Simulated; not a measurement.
# C4B4Dy2Si, a composed functional: a self-consistent calculation at fixed positions

Program: an electronic-structure code (development build), plane waves with its own PAW datasets. The cell is a crystal's, with a point defect. It was generated, and needn't be a real material.

## Input

Lengths are in Å, energies in eV and positions fractional. Keys for the starting density, mixing and convergence are left out.

```yaml
crystal:
  lattice:
    - [5.492544, 0.088225, 0.133404]
    - [0.088225, 5.638995, 0.085187]
    - [0.088453, 0.056483, 3.658002]
  atoms:
    - { symbol: C, position: [0.154007, 0.658347, 0.50829] }
    - { symbol: C, position: [0.341481, 0.160876, 0.492031] }
    - { symbol: C, position: [0.831059, 0.330938, 0.496761] }
    - { symbol: C, position: [0.663775, 0.832446, 0.491471] }
    - { symbol: B, position: [0.363547, 0.862835, 0.499447] }
    - { symbol: B, position: [0.136985, 0.364775, 0.503445] }
    - { symbol: B, position: [0.639955, 0.138619, 0.497328] }
    - { symbol: B, position: [0.864661, 0.637036, 0.496347] }
    - { symbol: Dy, position: [0.00496, 0.00023, 0.997813] }
    - { symbol: Dy, position: [0.495398, 0.497016, 0.994886] }
    - { symbol: Si, position: [0.003388, 0.541031, 0.828906] }
kpoints:
  mp_grid: { grid: [4, 3, 5], shift: [0.0, 0.0, 0.0] }
magnetization:
  spin_polarized: false
scf:
  occupations: { method: fermi_dirac }
  lower_state_search: "off"
hamiltonian:
  pseudopotentials: { kind: paw }
  xc:
    exchange: { pbe: { weight: 1.0, kappa: 1.178, mu: 0.121 } }
    correlation: pbe
total_charge: 1
basis:
  ecutwfc: 420
```

## Result

- Free energy: -23180.4401 eV per cell, -2107.3127 eV per atom (its zero depends on the PAW datasets)
- Energy extrapolated to zero smearing: -23179.7390 eV per cell
- Valence electrons: 71
- k-points at the start of the run: 31
- Spin: not polarised

Electrons near each atom are the smooth valence density's integral over a sphere (radii in Å: C 1.06, B 1.15, Dy 1.40, Si 1.40). The spheres may overlap, only waves up to 11 Å⁻¹ are summed, and the values aren't ionic charges.

| Atom | Electrons |
|---|---|
| C 1 | 4.51 |
| C 2 | 4.02 |
| C 3 | 4.10 |
| C 4 | 4.02 |
| B 5 | 3.28 |
| B 6 | 3.86 |
| B 7 | 3.43 |
| B 8 | 4.17 |
| Dy 9 | 17.93 |
| Dy 10 | 17.93 |
| Si 11 | 5.85 |

Long-wave Fourier components of the smooth valence density, as its integral over the cell times exp(-iG·r), in electrons:

| h k l | d, Å | Re | Im |
|---|---|---|---|
| 0 1 0 | 5.635 | -2.77 | 0.32 |
| 1 0 0 | 5.486 | 2.77 | -0.82 |
| 1 1 0 | 3.992 | 21.5 | 1.03 |
| 1 -1 0 | 3.872 | 21.5 | -0.92 |
| 0 0 1 | 3.654 | 11.4 | 1.99 |
| 1 0 1 | 3.110 | 0.73 | 0.14 |
| 0 1 1 | 3.108 | -0.81 | -1.67 |
| 0 1 -1 | 3.025 | 0.02 | 1.39 |
| 1 0 -1 | 2.976 | 0.12 | -1.98 |
| 0 2 0 | 2.817 | 20.0 | -0.39 |
| 1 1 1 | 2.773 | 27.5 | 0.00 |
| 2 0 0 | 2.743 | 19.9 | -0.26 |
| 1 -1 1 | 2.675 | 27.2 | -0.47 |
| 1 -1 -1 | 2.640 | 26.5 | 0.14 |

This state isn't known to be the ground state.
